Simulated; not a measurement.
# Au3Sm3Cd3, PBE +U: a self-consistent calculation at fixed positions

Program: an electronic-structure code (development build), plane waves with its own PAW datasets. The cell is a known structure type with other elements put in, at an estimated volume. It was generated, and needn't be a real material.

## Input

Lengths are in Å, energies in eV and positions fractional. Keys for the starting density, mixing and convergence are left out.

```yaml
crystal:
  lattice:
    - [3.74319722, 6.48340613, 0.0]
    - [-3.74319722, 6.48340613, 0.0]
    - [0.0, 0.0, 4.58784139]
  atoms:
    - { symbol: Au, position: [0.3333, 0.3334, 0.5], spin: 0.0 }
    - { symbol: Au, position: [0.6667, 0.6666, 0.5], spin: 0.0 }
    - { symbol: Au, position: [0.0, 0.0, 0.0], spin: 0.0 }
    - { symbol: Sm, position: [0.57295, 0.42705, 0.0], spin: 5.0 }
    - { symbol: Sm, position: [0.42705, 0.0, 0.0], spin: 5.0 }
    - { symbol: Sm, position: [0.0, 0.57295, 0.0], spin: 5.0 }
    - { symbol: Cd, position: [0.2437, 0.7563, 0.5], spin: 0.0 }
    - { symbol: Cd, position: [0.7563, 0.0, 0.5], spin: 0.0 }
    - { symbol: Cd, position: [0.0, 0.2437, 0.5], spin: 0.0 }
kpoints:
  mp_grid: { grid: [3, 3, 4], shift: [0.0, 0.0, 0.0] }
magnetization:
  spin_polarized: true
scf:
  occupations: { method: fermi_dirac }
hamiltonian:
  pseudopotentials: { kind: paw }
  xc: pbe
  hubbard:
    projectors: all-electron-ortho-atomic
    sites: [{ species: Sm, l: f, u_eff: 2.45 }]
basis:
  ecutwfc: 420
```

## Result

- Free energy: -88949.4378 eV per cell, -9883.2709 eV per atom (its zero depends on the PAW datasets)
- Energy extrapolated to zero smearing: -88949.3180 eV per cell
- Valence electrons: 165
- k-points at the start of the run: 19 (the crystal's symmetry wasn't imposed)
- Spin: collinear
- Total spin moment of the cell: about 18.7 μB

Electrons near each atom are the smooth valence density's integral over a sphere (radii in Å: Au 1.40, Sm 1.40, Cd 1.40). The spheres may overlap, only waves up to 11 Å⁻¹ are summed, and the values aren't ionic charges. The spin moments are the program's own, from other spheres that don't overlap.

| Atom | Electrons | Spin moment, μB |
|---|---|---|
| Au 1 | 17.88 | 0.01 |
| Au 2 | 17.88 | 0.01 |
| Au 3 | 17.84 | 0.01 |
| Sm 4 | 13.77 | 5.84 |
| Sm 5 | 13.77 | 5.84 |
| Sm 6 | 13.77 | 5.84 |
| Cd 7 | 18.78 | 0.01 |
| Cd 8 | 18.78 | 0.01 |
| Cd 9 | 18.78 | 0.01 |

Long-wave Fourier components of the smooth valence density, as its integral over the cell times exp(-iG·r), in electrons:

| h k l | d, Å | Re | Im |
|---|---|---|---|
| 0 1 0 | 6.483 | 8.75 | 0.00 |
| 1 0 0 | 6.483 | 8.77 | 0.00 |
| 1 1 0 | 6.483 | 8.77 | 0.00 |
| 0 0 1 | 4.588 | -29.5 | 0.00 |
| 0 1 1 | 3.745 | 2.86 | 0.00 |
| 0 1 -1 | 3.745 | 2.85 | 0.00 |
| 1 0 1 | 3.745 | 2.85 | 0.00 |
| 1 0 -1 | 3.745 | 2.84 | 0.00 |
| 1 1 1 | 3.745 | 2.84 | 0.00 |
| 1 1 -1 | 3.745 | 2.84 | 0.00 |
| 1 -1 0 | 3.743 | 14.9 | 11.7 |
| 1 2 0 | 3.743 | 14.9 | 11.7 |
| 2 1 0 | 3.743 | 14.9 | -11.7 |
| 0 2 0 | 3.242 | 6.84 | 0.00 |

This state isn't known to be the ground state. An open f shell has many self-consistent states, and a run often ends in a higher one.
